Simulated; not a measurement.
# Co4Ca2B8, LDA: a self-consistent calculation at fixed positions

Program: an electronic-structure code (development build), plane waves with its own PAW datasets. The cell is a known structure type with other elements put in, at an estimated volume. It was generated, and needn't be a real material.

## Input

Lengths are in Å, energies in eV and positions fractional. Keys for the starting density, mixing and convergence are left out.

```yaml
crystal:
  lattice:
    - [2.894512, 0.0, 0.0]
    - [1.447256, -4.796769, 0.0]
    - [0.0, 0.0, -9.120912]
  atoms:
    - { symbol: Co, position: [0.3652, 0.2696, 0.9275] }
    - { symbol: Co, position: [0.6348, 0.7304, 0.4275] }
    - { symbol: Co, position: [0.6348, 0.7304, 0.0725] }
    - { symbol: Co, position: [0.3652, 0.2696, 0.5725] }
    - { symbol: Ca, position: [0.1076, 0.7848, 0.75] }
    - { symbol: Ca, position: [0.8924, 0.2152, 0.25] }
    - { symbol: B, position: [0.287, 0.426, 0.372] }
    - { symbol: B, position: [0.713, 0.574, 0.872] }
    - { symbol: B, position: [0.713, 0.574, 0.628] }
    - { symbol: B, position: [0.287, 0.426, 0.128] }
    - { symbol: B, position: [0.0, 0.0, 0.0] }
    - { symbol: B, position: [0.0, 0.0, 0.5] }
    - { symbol: B, position: [0.461, 0.078, 0.75] }
    - { symbol: B, position: [0.539, 0.922, 0.25] }
kpoints:
  mp_grid: { grid: [6, 4, 2], shift: [0.5, 0.0, 0.5] }
magnetization:
  spin_polarized: false
scf:
  occupations: { method: fermi_dirac }
  lower_state_search: "off"
hamiltonian:
  pseudopotentials: { kind: paw }
  xc: lda
basis:
  ecutwfc: 420
```

## Result

- Free energy: -24976.3871 eV per cell, -1784.0276 eV per atom (its zero depends on the PAW datasets)
- Energy extrapolated to zero smearing: -24976.2428 eV per cell
- Valence electrons: 112
- k-points at the start of the run: 12
- Spin: not polarised

Electrons near each atom are the smooth valence density's integral over a sphere (radii in Å: Co 1.39, Ca 1.40, B 1.15). The spheres may overlap, only waves up to 11 Å⁻¹ are summed, and the values aren't ionic charges.

| Atom | Electrons |
|---|---|
| Co 1 | 17.65 |
| Co 2 | 17.65 |
| Co 3 | 17.65 |
| Co 4 | 17.65 |
| Ca 5 | 10.16 |
| Ca 6 | 10.16 |
| B 7 | 2.96 |
| B 8 | 2.96 |
| B 9 | 2.96 |
| B 10 | 2.96 |
| B 11 | 2.82 |
| B 12 | 2.82 |
| B 13 | 3.21 |
| B 14 | 3.21 |

Long-wave Fourier components of the smooth valence density, as its integral over the cell times exp(-iG·r), in electrons:

| h k l | d, Å | Re | Im |
|---|---|---|---|
| 0 1 0 | 4.797 | -3.64 | 0.00 |
| 0 0 2 | 4.561 | 20.4 | 0.00 |
| 0 1 1 | 4.245 | 10.2 | 0.00 |
| 0 1 -1 | 4.245 | -10.2 | 0.00 |
| 0 1 2 | 3.305 | -6.07 | 0.00 |
| 0 1 -2 | 3.305 | -6.07 | 0.00 |
| 1 0 0 | 2.771 | -25.0 | 0.00 |
| 1 1 0 | 2.771 | -25.0 | 0.00 |
| 1 0 1 | 2.651 | 19.4 | 0.00 |
| 1 0 -1 | 2.651 | -19.4 | 0.00 |
| 1 1 1 | 2.651 | -19.4 | 0.00 |
| 1 1 -1 | 2.651 | 19.4 | 0.00 |
| 0 1 3 | 2.568 | 52.4 | 0.00 |
| 0 1 -3 | 2.568 | -52.4 | 0.00 |

This state isn't known to be the ground state.
